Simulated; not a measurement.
# FeTi2N3, a composed functional: a self-consistent calculation at fixed positions

Program: an electronic-structure code (development build), plane waves with its own PAW datasets. The cell is a crystal's, with a point defect. It was generated, and needn't be a real material.

## Input

Lengths are in Å, energies in eV and positions fractional. Keys for the starting density, mixing and convergence are left out.

```yaml
crystal:
  lattice:
    - [-0.045314, 2.781909, -0.005997]
    - [4.938737, -0.078485, 0.036335]
    - [-2.519836, 1.440484, -5.066115]
  atoms:
    - { symbol: Fe, position: [0.962367, 0.053934, 0.057335] }
    - { symbol: Ti, position: [0.245063, 0.721727, 0.470608] }
    - { symbol: Ti, position: [0.74097, 0.271575, 0.528677] }
    - { symbol: "N", position: [0.291585, 0.951213, 0.259705] }
    - { symbol: "N", position: [0.810858, 0.48046, 0.273862] }
    - { symbol: "N", position: [0.111672, 0.529712, 0.754439] }
kpoints:
  mp_grid: { grid: [7, 4, 4], shift: [0.5, 0.5, 0.0] }
magnetization:
  spin_polarized: false
scf:
  occupations: { method: fermi_dirac }
  lower_state_search: "off"
hamiltonian:
  pseudopotentials: { kind: paw }
  xc: { exchange: r2scan, correlation: pbe }
basis:
  ecutwfc: 500
```

## Result

- Free energy: -10650.1519 eV per cell, -1775.0253 eV per atom (its zero depends on the PAW datasets)
- Energy extrapolated to zero smearing: -10650.0966 eV per cell
- Valence electrons: 55
- k-points at the start of the run: 56
- Spin: not polarised

Electrons near each atom are the smooth valence density's integral over a sphere (radii in Å: Fe 1.40, Ti 1.40, N 1.02). The spheres may overlap, only waves up to 11 Å⁻¹ are summed, and the values aren't ionic charges.

| Atom | Electrons |
|---|---|
| Fe 1 | 16.05 |
| Ti 2 | 12.05 |
| Ti 3 | 11.97 |
| N 4 | 5.00 |
| N 5 | 5.16 |
| N 6 | 4.90 |

Long-wave Fourier components of the smooth valence density, as its integral over the cell times exp(-iG·r), in electrons:

| h k l | d, Å | Re | Im |
|---|---|---|---|
| 0 0 1 | 5.045 | -6.80 | -9.32 |
| 0 1 -1 | 4.457 | 13.2 | 4.46 |
| 0 1 0 | 4.412 | 5.31 | -2.95 |
| 0 1 -2 | 2.796 | 16.1 | 3.63 |
| 0 1 1 | 2.763 | 13.0 | -9.88 |
| 1 0 1 | 2.683 | 10.1 | 0.27 |
| 1 0 0 | 2.678 | 12.8 | 0.38 |
| 0 0 2 | 2.522 | 10.7 | -5.24 |
| 0 2 -1 | 2.468 | 17.9 | -0.52 |
| 1 -1 1 | 2.457 | 15.9 | 3.46 |
| 1 1 0 | 2.390 | 19.2 | -3.61 |
| 0 2 -2 | 2.228 | -7.97 | -2.12 |
| 1 -1 2 | 2.217 | 3.90 | 0.58 |
| 0 2 0 | 2.206 | 3.62 | -5.19 |

This state isn't known to be the ground state.
